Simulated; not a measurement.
# Pt5Eu2P2, PBE: a self-consistent calculation at fixed positions

Program: an electronic-structure code (development build), plane waves with its own PAW datasets. The cell is a crystal's, with a point defect. It was generated, and needn't be a real material.

## Input

Lengths are in Å, energies in eV and positions fractional. Keys for the starting density, mixing and convergence are left out.

```yaml
crystal:
  lattice:
    - [5.614614, 0.000336, -0.006119]
    - [0.000336, 5.612238, 0.000976]
    - [-0.005774, 0.000921, 5.291012]
  atoms:
    - { symbol: Pt, position: [0.99637, 0.503954, 0.159352] }
    - { symbol: Pt, position: [0.502665, 0.989868, 0.850706] }
    - { symbol: Pt, position: [0.253613, 0.242073, 0.50572] }
    - { symbol: Pt, position: [0.255985, 0.751298, 0.49139] }
    - { symbol: Pt, position: [0.757944, 0.751206, 0.503947] }
    - { symbol: Eu, position: [0.000133, 0.00151, 0.994736] }
    - { symbol: Eu, position: [0.506369, 0.510938, 0.011933] }
    - { symbol: P, position: [0.012473, 0.501708, 0.733613] }
    - { symbol: P, position: [0.508882, 0.986809, 0.281939] }
kpoints:
  mp_grid: { grid: [3, 3, 4], shift: [0.0, 0.5, 0.0] }
magnetization:
  spin_polarized: false
scf:
  occupations: { method: fermi_dirac }
  lower_state_search: "off"
hamiltonian:
  pseudopotentials: { kind: paw }
  xc: pbe
basis:
  ecutwfc: 420
```

## Result

- Free energy: -81654.2131 eV per cell, -9072.6903 eV per atom (its zero depends on the PAW datasets)
- Energy extrapolated to zero smearing: -81653.3522 eV per cell
- Valence electrons: 134
- k-points at the start of the run: 19
- Spin: not polarised

Electrons near each atom are the smooth valence density's integral over a sphere (radii in Å: Pt 1.40, Eu 1.40, P 1.39). The spheres may overlap, only waves up to 11 Å⁻¹ are summed, and the values aren't ionic charges.

| Atom | Electrons |
|---|---|
| Pt 1 | 17.30 |
| Pt 2 | 17.28 |
| Pt 3 | 17.19 |
| Pt 4 | 17.35 |
| Pt 5 | 17.27 |
| Eu 6 | 14.81 |
| Eu 7 | 14.82 |
| P 8 | 5.30 |
| P 9 | 5.47 |

Long-wave Fourier components of the smooth valence density, as its integral over the cell times exp(-iG·r), in electrons:

| h k l | d, Å | Re | Im |
|---|---|---|---|
| 1 0 0 | 5.615 | -0.16 | -14.3 |
| 0 1 0 | 5.612 | 1.01 | 17.9 |
| 0 0 1 | 5.291 | -1.97 | -0.97 |
| 1 1 0 | 3.970 | -21.8 | -2.07 |
| 1 -1 0 | 3.969 | 4.96 | 0.33 |
| 1 0 -1 | 3.855 | -0.15 | 28.8 |
| 0 1 1 | 3.850 | 0.33 | 5.93 |
| 0 1 -1 | 3.849 | -1.12 | -29.3 |
| 1 0 1 | 3.846 | -0.35 | -1.28 |
| 1 -1 -1 | 3.178 | -2.71 | 0.27 |
| 1 1 -1 | 3.177 | 18.8 | 0.00 |
| 1 1 1 | 3.173 | 19.1 | -2.68 |
| 1 -1 1 | 3.172 | -4.68 | 2.82 |
| 2 0 0 | 2.807 | 10.8 | 1.23 |

This state isn't known to be the ground state.
